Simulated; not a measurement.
# Cd2Se4O10, r2SCAN: a self-consistent calculation at fixed positions

Program: an electronic-structure code (development build), plane waves with its own PAW datasets. The cell is strained, with displaced atoms. It was generated, and needn't be a real material.

## Input

Lengths are in Å, energies in eV and positions fractional. Keys for the starting density, mixing and convergence are left out.

```yaml
crystal:
  lattice:
    - [3.875581, 5.258142, 0.024756]
    - [4.204904, -5.491599, -0.106329]
    - [3.027529, -0.146679, -5.091956]
  atoms:
    - { symbol: Cd, position: [0.608001, 0.42534, 0.752456] }
    - { symbol: Cd, position: [0.416402, 0.61162, 0.198972] }
    - { symbol: Se, position: [0.29648, 0.000927, 0.411684] }
    - { symbol: Se, position: [0.987371, 0.697332, 0.109332] }
    - { symbol: Se, position: [0.709851, 0.991238, 0.640584] }
    - { symbol: Se, position: [0.002984, 0.282577, 0.904998] }
    - { symbol: O, position: [0.48146, 0.938181, 0.248811] }
    - { symbol: O, position: [0.058449, 0.527556, 0.22844] }
    - { symbol: O, position: [0.509834, 0.06349, 0.735181] }
    - { symbol: O, position: [0.932658, 0.481547, 0.7567] }
    - { symbol: O, position: [0.402422, 0.286514, 0.209398] }
    - { symbol: O, position: [0.738833, 0.586552, 0.301936] }
    - { symbol: O, position: [0.603341, 0.728054, 0.847948] }
    - { symbol: O, position: [0.283793, 0.403394, 0.711734] }
    - { symbol: O, position: [0.098678, 0.904659, 0.257799] }
    - { symbol: O, position: [0.919838, 0.074412, 0.766685] }
kpoints:
  mp_grid: { grid: [3, 3, 4], shift: [0.5, 0.0, 0.0] }
magnetization:
  spin_polarized: false
scf:
  occupations: { method: fermi_dirac, width: 0.1004 }
  lower_state_search: "off"
hamiltonian:
  pseudopotentials: { kind: paw }
  xc: r2scan
basis:
  ecutwfc: 500
```

## Result

- Free energy: -44118.2671 eV per cell, -2757.3917 eV per atom (its zero depends on the PAW datasets)
- Energy extrapolated to zero smearing: -44118.2671 eV per cell
- Valence electrons: 164
- k-points at the start of the run: 19
- Spin: not polarised

Electrons near each atom are the smooth valence density's integral over a sphere (radii in Å: Cd 1.40, Se 1.40, O 0.95). The spheres may overlap, only waves up to 11 Å⁻¹ are summed, and the values aren't ionic charges.

| Atom | Electrons |
|---|---|
| Cd 1 | 18.74 |
| Cd 2 | 19.12 |
| Se 3 | 16.70 |
| Se 4 | 18.58 |
| Se 5 | 17.52 |
| Se 6 | 16.76 |
| O 7 | 5.91 |
| O 8 | 6.29 |
| O 9 | 5.94 |
| O 10 | 5.89 |
| O 11 | 5.78 |
| O 12 | 6.13 |
| O 13 | 6.06 |
| O 14 | 5.85 |
| O 15 | 5.70 |
| O 16 | 5.76 |

Long-wave Fourier components of the smooth valence density, as its integral over the cell times exp(-iG·r), in electrons:

| h k l | d, Å | Re | Im |
|---|---|---|---|
| 0 1 0 | 5.910 | -11.1 | 4.33 |
| 1 0 0 | 5.704 | -10.5 | 2.82 |
| 1 -1 0 | 5.367 | -0.37 | -1.22 |
| 0 1 1 | 5.190 | 11.2 | 5.93 |
| 0 0 1 | 5.060 | 9.40 | 2.31 |
| 1 0 1 | 4.942 | -20.5 | 1.05 |
| 1 1 1 | 3.963 | 2.47 | 0.60 |
| 1 -1 -1 | 3.725 | 20.8 | 6.49 |
| 1 -1 1 | 3.640 | -14.9 | 13.0 |
| 1 1 0 | 3.450 | -0.62 | -5.88 |
| 0 2 1 | 3.289 | -60.8 | 2.81 |
| 1 -2 0 | 3.228 | -20.9 | 5.28 |
| 0 1 -1 | 3.190 | -57.0 | 0.79 |
| 1 0 -1 | 3.184 | 50.3 | 1.75 |

This state isn't known to be the ground state.
